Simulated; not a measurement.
# GaHSnBa, r2SCAN with spin-orbit coupling: a self-consistent calculation at fixed positions

Program: an electronic-structure code (development build), plane waves with its own PAW datasets. The cell is strained, with displaced atoms. It was generated, and needn't be a real material.

## Input

Lengths are in Å, energies in eV and positions fractional. Keys for the starting density, mixing and convergence are left out.

```yaml
crystal:
  lattice:
    - [4.529174, 0.092456, -0.087658]
    - [-2.184518, 3.935955, -0.014601]
    - [-0.103586, -0.079729, 5.545609]
  atoms:
    - { symbol: Ga, position: [0.718917, 0.346543, 0.576475] }
    - { symbol: H, position: [0.679139, 0.354001, 0.913166] }
    - { symbol: Sn, position: [0.328701, 0.671191, 0.45814] }
    - { symbol: Ba, position: [0.973196, 0.997657, 0.006112] }
kpoints:
  mp_grid: { grid: [5, 5, 3], shift: [0.0, 0.5, 0.5] }
magnetization:
  noncollinear: true
  spin_orbit: true
scf:
  occupations: { method: fermi_dirac }
hamiltonian:
  pseudopotentials: { kind: paw_fr }
  xc: r2scan
basis:
  ecutwfc: 500
```

## Result

- Free energy: -15785.4020 eV per cell, -3946.3505 eV per atom (its zero depends on the PAW datasets)
- Energy extrapolated to zero smearing: -15785.4011 eV per cell
- Valence electrons: 38
- k-points at the start of the run: 38
- Spin: spinor wavefunctions, with every site's spin moment under 0.01 μB

Electrons near each atom are the smooth valence density's integral over a sphere (radii in Å: Ga 1.40, H 0.66, Sn 1.40, Ba 1.40). The spheres may overlap, only waves up to 11 Å⁻¹ are summed, and the values aren't ionic charges.

| Atom | Electrons |
|---|---|
| Ga 1 | 12.03 |
| H 2 | 0.65 |
| Sn 3 | 12.36 |
| Ba 4 | 7.35 |

Long-wave Fourier components of the smooth valence density, as the integral over the cell of the density times exp(-iG·r), in electrons:

| h k l | d, Å | Re | Im |
|---|---|---|---|
| 0 0 1 | 5.541 | -13.8 | 2.46 |
| 1 0 0 | 4.002 | -2.15 | 2.91 |
| 0 1 0 | 3.979 | -6.15 | -0.22 |
| 1 -1 0 | 3.867 | -8.08 | 0.94 |
| 1 0 -1 | 3.319 | 16.2 | 0.59 |
| 0 1 -1 | 3.275 | 6.38 | 0.76 |
| 1 -1 -1 | 3.199 | 8.41 | 1.10 |
| 0 1 1 | 3.190 | 17.9 | -2.71 |
| 1 0 1 | 3.174 | 2.38 | 0.29 |
| 1 -1 1 | 3.145 | 18.9 | -3.02 |
| 0 0 2 | 2.771 | 14.7 | -2.95 |
| 1 0 -2 | 2.329 | -10.2 | 0.88 |
| 1 1 0 | 2.329 | 15.7 | -2.86 |
| 0 1 -2 | 2.304 | 4.07 | -0.83 |

This state isn't known to be the ground state.
